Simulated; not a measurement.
# Co2B2Y, PBE: a self-consistent calculation at fixed positions

Program: an electronic-structure code (development build), plane waves with its own PAW datasets. The cell matches entry 1511008 of the Crystallography Open Database, at 0.988 times its volume per atom.

## Input

Lengths are in Å, energies in eV and positions fractional. Keys for the starting density, mixing and convergence are left out.

```yaml
crystal:
  lattice:
    - [0.0, 3.548414, 0.0]
    - [3.548414, 0.0, 0.0]
    - [1.774207, 1.774207, -4.645903]
  atoms:
    - { symbol: Co, position: [0.75, 0.25, 0.5] }
    - { symbol: Co, position: [0.25, 0.75, 0.5] }
    - { symbol: B, position: [0.378, 0.378, 0.244] }
    - { symbol: B, position: [0.622, 0.622, 0.756] }
    - { symbol: "Y", position: [0.0, 0.0, 0.0] }
kpoints:
  mp_grid: { grid: [5, 5, 4], shift: [0.5, 0.5, 0.5] }
magnetization:
  spin_polarized: false
scf:
  occupations: { method: fermi_dirac }
  lower_state_search: "off"
hamiltonian:
  pseudopotentials: { kind: paw }
  xc: pbe
basis:
  ecutwfc: 420
```

## Result

- Free energy: -14415.2828 eV per cell, -2883.0566 eV per atom (its zero depends on the PAW datasets)
- Energy extrapolated to zero smearing: -14415.2309 eV per cell
- Valence electrons: 51
- k-points at the start of the run: 30
- Spin: not polarised

Electrons near each atom are the smooth valence density's integral over a sphere (radii in Å: Co 1.39, B 1.15, Y 1.40). The spheres may overlap, only waves up to 11 Å⁻¹ are summed, and the values aren't ionic charges.

| Atom | Electrons |
|---|---|
| Co 1 | 17.23 |
| Co 2 | 17.23 |
| B 3 | 2.85 |
| B 4 | 2.85 |
| Y 5 | 9.02 |

Long-wave Fourier components of the smooth valence density, as its integral over the cell times exp(-iG·r), in electrons:

| h k l | d, Å | Re | Im |
|---|---|---|---|
| 0 0 1 | 4.646 | -21.8 | 0.00 |
| 0 1 0 | 3.315 | 3.60 | 0.00 |
| 0 1 1 | 3.315 | 3.60 | 0.00 |
| 1 0 0 | 3.315 | 3.60 | 0.00 |
| 1 0 1 | 3.315 | 3.60 | 0.00 |
| 1 1 1 | 2.509 | -16.6 | 0.00 |
| 1 -1 0 | 2.509 | -16.6 | 0.00 |
| 0 1 2 | 2.333 | 4.83 | 0.00 |
| 0 1 -1 | 2.333 | 4.83 | 0.00 |
| 1 0 2 | 2.333 | 4.83 | 0.00 |
| 1 0 -1 | 2.333 | 4.83 | 0.00 |
| 0 0 2 | 2.323 | 23.4 | 0.00 |
| 1 1 0 | 2.208 | 24.1 | 0.00 |
| 1 1 2 | 2.208 | 24.1 | 0.00 |

This state isn't known to be the ground state.
